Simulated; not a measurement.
# In2Er6, PBE: a self-consistent calculation at fixed positions

Program: an electronic-structure code (development build), plane waves with its own PAW datasets. The cell is a known structure type with other elements put in, then strained and with its atoms displaced. It was generated, and needn't be a real material.

## Input

Lengths are in Å, energies in eV and positions fractional. Keys for the starting density, mixing and convergence are left out.

```yaml
crystal:
  lattice:
    - [5.356596, 0.031152, -0.001767]
    - [-2.651319, 4.681344, 0.02774]
    - [-0.003132, 0.054958, 9.631825]
  atoms:
    - { symbol: In, position: [0.336581, 0.72806, 0.24677] }
    - { symbol: In, position: [0.693897, 0.354947, 0.766224] }
    - { symbol: Er, position: [0.995858, 0.028779, 0.256756] }
    - { symbol: Er, position: [0.994245, 0.991491, 0.720741] }
    - { symbol: Er, position: [0.326625, 0.640207, 0.568346] }
    - { symbol: Er, position: [0.694461, 0.351245, 0.070003] }
    - { symbol: Er, position: [0.298967, 0.638318, 0.927879] }
    - { symbol: Er, position: [0.687102, 0.381039, 0.408529] }
kpoints:
  mp_grid: { grid: [4, 4, 2], shift: [0.0, 0.5, 0.5] }
magnetization:
  spin_polarized: false
scf:
  occupations: { method: gaussian, width: 0.0777 }
  lower_state_search: "off"
hamiltonian:
  pseudopotentials: { kind: paw }
  xc: pbe
basis:
  ecutwfc: 420
```

## Result

- Free energy: -83711.8721 eV per cell, -10463.9840 eV per atom (its zero depends on the PAW datasets)
- Energy extrapolated to zero smearing: -83711.5667 eV per cell
- Valence electrons: 158
- k-points at the start of the run: 16
- Spin: not polarised

Electrons near each atom are the smooth valence density's integral over a sphere (radii in Å: In 1.40, Er 1.40). The spheres may overlap, only waves up to 11 Å⁻¹ are summed, and the values aren't ionic charges.

| Atom | Electrons |
|---|---|
| In 1 | 11.62 |
| In 2 | 11.61 |
| Er 3 | 20.01 |
| Er 4 | 19.99 |
| Er 5 | 20.02 |
| Er 6 | 20.06 |
| Er 7 | 20.01 |
| Er 8 | 20.02 |

Long-wave Fourier components of the smooth valence density, as its integral over the cell times exp(-iG·r), in electrons:

| h k l | d, Å | Re | Im |
|---|---|---|---|
| 0 0 1 | 9.631 | -2.06 | -2.81 |
| 0 0 2 | 4.816 | -13.4 | -0.16 |
| 0 1 0 | 4.697 | -19.0 | 0.68 |
| 1 0 0 | 4.676 | 0.39 | 2.42 |
| 1 -1 0 | 4.630 | -10.4 | 1.08 |
| 0 1 1 | 4.240 | -13.7 | -6.44 |
| 1 0 1 | 4.215 | 10.2 | 2.98 |
| 0 1 -1 | 4.202 | 7.31 | -0.80 |
| 1 0 -1 | 4.198 | -13.2 | -0.86 |
| 1 -1 -1 | 4.183 | -0.46 | -4.54 |
| 1 -1 1 | 4.163 | -20.3 | 1.43 |
| 0 1 2 | 3.382 | -44.9 | -5.92 |
| 1 0 2 | 3.363 | -38.6 | -8.73 |
| 1 -1 -2 | 3.348 | -40.6 | 7.11 |

This state isn't known to be the ground state.
